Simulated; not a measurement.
# FeF3, revPBE: a self-consistent calculation at fixed positions

Program: an electronic-structure code (development build), plane waves with its own PAW datasets. The system is an isolated atom, molecule or cluster in a periodic box.

## Input

Lengths are in Å, energies in eV and positions fractional. Keys for the starting density, mixing and convergence are left out.

```yaml
crystal:
  lattice:
    - [13.265131, 0.0, 0.0]
    - [0.0, 12.838214, 0.0]
    - [0.0, 0.0, 12.131659]
  atoms:
    - { symbol: Fe, position: [0.480144198, 0.511168986, 0.508334941], spin: 4 }
    - { symbol: F, position: [0.603802646, 0.535003556, 0.518750235] }
    - { symbol: F, position: [0.42892821, 0.409372347, 0.566785563] }
    - { symbol: F, position: [0.396197354, 0.590627653, 0.433214437] }
kpoints:
  mp_grid: { grid: [1, 1, 1], shift: [0.0, 0.0, 0.0] }
magnetization:
  spin_polarized: true
scf:
  occupations: { method: fermi_dirac }
hamiltonian:
  pseudopotentials: { kind: paw }
  xc: revpbe
basis:
  ecutwfc: 420
```

## Result

- Free energy: -6912.1338 eV per cell, -1728.0335 eV per atom (its zero depends on the PAW datasets)
- Energy extrapolated to zero smearing: -6912.1202 eV per cell
- Valence electrons: 37
- k-points at the start of the run: 1
- Spin: collinear
- Total spin moment of the cell: about 4.9 μB

Electrons near each atom are the smooth valence density's integral over a sphere (radii in Å: Fe 1.40, F 0.96). The spheres may overlap, only waves up to 11 Å⁻¹ are summed, and the values aren't ionic charges. The spin moments are the program's own, from other spheres that don't overlap.

| Atom | Electrons | Spin moment, μB |
|---|---|---|
| Fe 1 | 17.30 | 3.29 |
| F 2 | 6.75 | 0.23 |
| F 3 | 6.78 | 0.25 |
| F 4 | 6.68 | 0.23 |

Long-wave Fourier components of the smooth valence density, as its integral over the cell times exp(-iG·r), in electrons:

| h k l | d, Å | Re | Im |
|---|---|---|---|
| 1 0 0 | 13.265 | -32.6 | -4.96 |
| 0 1 0 | 12.838 | -33.9 | 2.63 |
| 0 0 1 | 12.132 | -35.0 | 1.59 |
| 1 1 0 | 9.225 | 29.8 | 1.96 |
| 1 -1 0 | 9.225 | 30.1 | 5.65 |
| 1 0 1 | 8.952 | 29.9 | 2.55 |
| 1 0 -1 | 8.952 | 31.8 | 5.96 |
| 0 1 1 | 8.818 | 35.0 | -4.11 |
| 0 1 -1 | 8.818 | 29.2 | -1.02 |
| 1 1 1 | 7.343 | -29.9 | -1.48 |
| 1 1 -1 | 7.343 | -26.7 | -1.32 |
| 1 -1 1 | 7.343 | -25.4 | -1.76 |
| 1 -1 -1 | 7.343 | -31.9 | -8.38 |
| 2 0 0 | 6.633 | 21.5 | 8.82 |

This state isn't known to be the ground state.
